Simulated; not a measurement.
# Zn5Br10, r2SCAN: a self-consistent calculation at fixed positions

Program: an electronic-structure code (development build), plane waves with its own PAW datasets. The cell is a slab in vacuum. It was generated, and needn't be a real material.

## Input

Lengths are in Å, energies in eV and positions fractional. Keys for the starting density, mixing and convergence are left out.

```yaml
crystal:
  lattice:
    - [3.881707, 0.0, 0.0]
    - [-1.983387, -3.388818, 0.0]
    - [0.0, 0.0, 45.26768966]
  atoms:
    - { symbol: Zn, position: [0.20141, 0.774963, 0.22788839] }
    - { symbol: Zn, position: [0.498159, 0.442657, 0.35456805] }
    - { symbol: Zn, position: [0.9733, 0.204351, 0.50415188] }
    - { symbol: Zn, position: [0.337502, 0.926886, 0.64337649] }
    - { symbol: Zn, position: [0.664665, 0.554531, 0.77372881] }
    - { symbol: Br, position: [0.903178, 0.22102, 0.1877719] }
    - { symbol: Br, position: [0.23031, 0.845607, 0.32606694] }
    - { symbol: Br, position: [0.583075, 0.616796, 0.46462718] }
    - { symbol: Br, position: [0.888156, 0.208036, 0.59936493] }
    - { symbol: Br, position: [0.297208, 0.788939, 0.74202586] }
    - { symbol: Br, position: [0.407083, 0.355003, 0.2587753] }
    - { symbol: Br, position: [0.887365, 0.194646, 0.39750581] }
    - { symbol: Br, position: [0.299726, 0.924469, 0.52906592] }
    - { symbol: Br, position: [0.621076, 0.587418, 0.67058234] }
    - { symbol: Br, position: [0.962882, 0.214137, 0.8122281] }
kpoints:
  mp_grid: { grid: [5, 5, 1], shift: [0.5, 0.5, 0.0] }
magnetization:
  spin_polarized: false
scf:
  occupations: { method: fermi_dirac, width: 0.0421 }
  lower_state_search: "off"
hamiltonian:
  pseudopotentials: { kind: paw }
  xc: r2scan
efield:
  axis: 3
  dipole_correction: true
basis:
  ecutwfc: 500
```

## Result

- Free energy: -44569.0174 eV per cell, -2971.2678 eV per atom (its zero depends on the PAW datasets)
- Energy extrapolated to zero smearing: -44569.0160 eV per cell
- Valence electrons: 130
- k-points at the start of the run: 13
- Spin: not polarised

Electrons near each atom are the smooth valence density's integral over a sphere (radii in Å: Zn 1.40, Br 1.40). The spheres may overlap, only waves up to 11 Å⁻¹ are summed, and the values aren't ionic charges.

| Atom | Electrons |
|---|---|
| Zn 1 | 10.90 |
| Zn 2 | 10.87 |
| Zn 3 | 11.04 |
| Zn 4 | 10.89 |
| Zn 5 | 10.84 |
| Br 6 | 6.03 |
| Br 7 | 6.14 |
| Br 8 | 6.05 |
| Br 9 | 6.00 |
| Br 10 | 6.12 |
| Br 11 | 6.13 |
| Br 12 | 5.98 |
| Br 13 | 6.19 |
| Br 14 | 6.15 |
| Br 15 | 6.00 |

Long-wave Fourier components of the smooth valence density, as its integral over the cell times exp(-iG·r), in electrons:

| h k l | d, Å | Re | Im |
|---|---|---|---|
| 0 0 1 | 45.268 | -50.1 | -0.27 |
| 0 0 2 | 22.634 | -31.0 | 0.06 |
| 0 0 3 | 15.089 | -3.80 | 1.31 |
| 0 0 4 | 11.317 | 16.6 | -2.10 |
| 0 0 5 | 9.053 | 14.2 | 0.73 |
| 0 0 6 | 7.545 | 14.7 | 0.24 |
| 0 0 7 | 6.467 | -52.5 | 1.14 |
| 0 0 8 | 5.659 | 25.1 | -2.39 |
| 0 0 9 | 5.030 | 10.9 | 2.42 |
| 0 0 10 | 4.527 | -8.86 | -3.33 |
| 0 0 11 | 4.115 | -7.61 | 4.32 |
| 0 0 12 | 3.772 | 13.2 | -3.24 |
| 0 0 13 | 3.482 | -7.05 | 2.74 |
| 0 1 0 | 3.389 | -3.10 | -0.23 |

This state isn't known to be the ground state.
